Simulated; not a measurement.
# Eu4Si2S8, r2SCAN: a self-consistent calculation at fixed positions

Program: an electronic-structure code (development build), plane waves with its own PAW datasets. The cell is a slab in vacuum. It was generated, and needn't be a real material.

## Input

Lengths are in Å, energies in eV and positions fractional. Keys for the starting density, mixing and convergence are left out.

```yaml
crystal:
  lattice:
    - [8.798797, 0.0, 0.0]
    - [0.247419, 6.65094, 0.0]
    - [0.0, 0.0, 21.0093637]
  atoms:
    - { symbol: Eu, position: [0.757065, 0.287165, 0.59541849] }
    - { symbol: Eu, position: [0.867151, 0.743031, 0.40458151] }
    - { symbol: Eu, position: [0.464607, 0.213054, 0.44713968] }
    - { symbol: Eu, position: [0.176086, 0.751544, 0.5489316] }
    - { symbol: Si, position: [0.045201, 0.267096, 0.48500043] }
    - { symbol: Si, position: [0.572047, 0.789169, 0.5198101] }
    - { symbol: S, position: [0.794459, 0.268912, 0.45726553] }
    - { symbol: S, position: [0.820658, 0.763239, 0.54702485] }
    - { symbol: S, position: [0.095786, 0.300609, 0.5818366] }
    - { symbol: S, position: [0.531099, 0.765035, 0.42467193] }
    - { symbol: S, position: [0.154798, 0.971732, 0.43092212] }
    - { symbol: S, position: [0.470145, 0.525936, 0.56576985] }
    - { symbol: S, position: [0.445717, 0.016205, 0.56260356] }
    - { symbol: S, position: [0.168022, 0.489217, 0.43845699] }
kpoints:
  mp_grid: { grid: [2, 3, 1], shift: [0.0, 0.5, 0.0] }
magnetization:
  spin_polarized: false
scf:
  occupations: { method: fermi_dirac }
hamiltonian:
  pseudopotentials: { kind: paw }
  xc: r2scan
efield:
  axis: 3
  dipole_correction: true
basis:
  ecutwfc: 500
```

## Result

- Free energy: -43634.2766 eV per cell, -3116.7340 eV per atom (its zero depends on the PAW datasets)
- Energy extrapolated to zero smearing: -43633.9402 eV per cell
- Valence electrons: 124
- k-points at the start of the run: 4
- Spin: not polarised

Electrons near each atom are the smooth valence density's integral over a sphere (radii in Å: Eu 1.40, Si 1.40, S 1.32). The spheres may overlap, only waves up to 11 Å⁻¹ are summed, and the values aren't ionic charges.

| Atom | Electrons |
|---|---|
| Eu 1 | 14.72 |
| Eu 2 | 14.71 |
| Eu 3 | 14.73 |
| Eu 4 | 14.72 |
| Si 5 | 3.75 |
| Si 6 | 4.13 |
| S 7 | 5.36 |
| S 8 | 5.35 |
| S 9 | 5.42 |
| S 10 | 5.49 |
| S 11 | 5.29 |
| S 12 | 5.40 |
| S 13 | 5.53 |
| S 14 | 5.47 |

Long-wave Fourier components of the smooth valence density, as its integral over the cell times exp(-iG·r), in electrons:

| h k l | d, Å | Re | Im |
|---|---|---|---|
| 0 0 1 | 21.009 | -111 | 0.01 |
| 0 0 2 | 10.505 | 75.8 | -0.01 |
| 1 0 0 | 8.793 | 1.26 | 5.97 |
| 1 0 1 | 8.111 | -0.20 | -3.82 |
| 1 0 -1 | 8.111 | 0.00 | -2.37 |
| 0 0 3 | 7.003 | -31.6 | -0.06 |
| 1 0 2 | 6.742 | -2.97 | -3.71 |
| 1 0 -2 | 6.742 | -2.41 | -4.23 |
| 0 1 0 | 6.651 | -1.46 | 1.88 |
| 0 1 1 | 6.341 | 9.23 | -5.31 |
| 0 1 -1 | 6.341 | -7.52 | 1.69 |
| 0 1 2 | 5.619 | -10.3 | 7.33 |
| 0 1 -2 | 5.619 | 11.6 | -4.15 |
| 1 0 3 | 5.478 | 6.87 | 13.4 |

This state isn't known to be the ground state.
